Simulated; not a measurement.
# Pb2S, PBE: a self-consistent calculation at fixed positions

Program: an electronic-structure code (development build), plane waves with its own PAW datasets. The cell is a known structure type with other elements put in, then strained and with its atoms displaced. It was generated, and needn't be a real material.

## Input

Lengths are in Å, energies in eV and positions fractional. Keys for the starting density, mixing and convergence are left out.

```yaml
crystal:
  lattice:
    - [0.010538, 3.467452, 3.477232]
    - [3.605418, -0.060674, 3.548443]
    - [3.53772, 3.470965, 0.007025]
  atoms:
    - { symbol: Pb, position: [0.247484, 0.306471, 0.206623] }
    - { symbol: Pb, position: [0.757713, 0.797687, 0.762388] }
    - { symbol: S, position: [0.026776, 0.019558, 0.935772] }
kpoints:
  mp_grid: { grid: [5, 4, 5], shift: [0.0, 0.5, 0.0] }
magnetization:
  spin_polarized: false
scf:
  occupations: { method: cold, width: 0.2061 }
  lower_state_search: "off"
hamiltonian:
  pseudopotentials: { kind: paw }
  xc: pbe
basis:
  ecutwfc: 420
```

## Result

- Free energy: -24714.5158 eV per cell, -8238.1719 eV per atom (its zero depends on the PAW datasets)
- Energy extrapolated to zero smearing: -24714.5187 eV per cell
- Valence electrons: 34
- k-points at the start of the run: 50
- Spin: not polarised

Electrons near each atom are the smooth valence density's integral over a sphere (radii in Å: Pb 1.40, S 1.32). The spheres may overlap, only waves up to 11 Å⁻¹ are summed, and the values aren't ionic charges.

| Atom | Electrons |
|---|---|
| Pb 1 | 11.91 |
| Pb 2 | 11.96 |
| S 3 | 5.21 |

Long-wave Fourier components of the smooth valence density, as its integral over the cell times exp(-iG·r), in electrons:

| h k l | d, Å | Re | Im |
|---|---|---|---|
| 0 1 0 | 4.147 | 3.39 | -0.31 |
| 1 1 1 | 4.052 | 0.50 | 1.20 |
| 0 0 1 | 4.043 | 6.86 | 1.82 |
| 1 0 0 | 4.037 | 4.42 | -0.61 |
| 0 1 1 | 3.565 | -13.6 | 4.89 |
| 1 1 0 | 3.508 | -13.0 | 4.85 |
| 1 0 1 | 3.499 | -13.5 | -0.57 |
| 1 2 1 | 2.529 | 12.0 | -6.52 |
| 1 -1 0 | 2.517 | 13.3 | 3.60 |
| 0 1 -1 | 2.500 | 12.3 | -5.76 |
| 1 1 2 | 2.478 | 12.5 | -0.75 |
| 1 0 -1 | 2.474 | 13.1 | -2.29 |
| 2 1 1 | 2.455 | 12.8 | -3.07 |
| 0 2 1 | 2.169 | 0.09 | 0.79 |

This state isn't known to be the ground state.
